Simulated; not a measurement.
# Ta4, a composed functional: a self-consistent calculation at fixed positions

Program: an electronic-structure code (development build), plane waves with its own PAW datasets. The cell is strained, with displaced atoms. It was generated, and needn't be a real material.

## Input

Lengths are in Å, energies in eV and positions fractional. Keys for the starting density, mixing and convergence are left out.

```yaml
crystal:
  lattice:
    - [-1.68255, 1.607221, 4.997962]
    - [3.140201, 0.055196, 3.23861]
    - [0.046905, 3.236475, 0.008291]
  atoms:
    - { symbol: Ta, position: [0.006564, 0.020258, 0.995716] }
    - { symbol: Ta, position: [0.013316, 0.486652, 0.490104] }
    - { symbol: Ta, position: [0.490968, 0.253482, 0.77872] }
    - { symbol: Ta, position: [0.492649, 0.753728, 0.273672] }
kpoints:
  mp_grid: { grid: [4, 5, 6], shift: [0.0, 0.0, 0.0] }
magnetization:
  spin_polarized: false
scf:
  occupations: { method: fermi_dirac }
  lower_state_search: "off"
hamiltonian:
  pseudopotentials: { kind: paw }
  xc:
    exchange: { pbe: { weight: 1.0, kappa: 0.841, mu: 0.2687 } }
    correlation: lyp
basis:
  ecutwfc: 420
```

## Result

- Free energy: -39958.3873 eV per cell, -9989.5968 eV per atom (its zero depends on the PAW datasets)
- Energy extrapolated to zero smearing: -39958.3020 eV per cell
- Valence electrons: 52
- k-points at the start of the run: 62
- Spin: not polarised

Electrons near each atom are the smooth valence density's integral over a sphere (radii in Å: Ta 1.40). The spheres may overlap, only waves up to 11 Å⁻¹ are summed, and the values aren't ionic charges.

| Atom | Electrons |
|---|---|
| Ta 1 | 11.56 |
| Ta 2 | 11.57 |
| Ta 3 | 11.56 |
| Ta 4 | 11.53 |

Long-wave Fourier components of the smooth valence density, as its integral over the cell times exp(-iG·r), in electrons:

| h k l | d, Å | Re | Im |
|---|---|---|---|
| 1 0 0 | 4.700 | -0.02 | -2.23 |
| 1 1 0 | 4.114 | -0.24 | -1.53 |
| 0 1 0 | 4.017 | -0.03 | -1.89 |
| 0 0 1 | 3.076 | 0.23 | -0.28 |
| 1 0 1 | 3.043 | -0.14 | 0.06 |
| 1 1 1 | 2.660 | 0.04 | 1.08 |
| 2 1 0 | 2.611 | 0.02 | -0.69 |
| 0 1 -1 | 2.598 | 0.05 | -2.27 |
| 1 -1 0 | 2.537 | 0.10 | 1.34 |
| 2 0 0 | 2.350 | 18.6 | -0.20 |
| 2 1 1 | 2.319 | 18.1 | -1.69 |
| 0 1 1 | 2.311 | 17.9 | -1.48 |
| 1 1 -1 | 2.305 | 17.8 | 0.58 |
| 1 0 -1 | 2.271 | -0.15 | 0.30 |

This state isn't known to be the ground state.
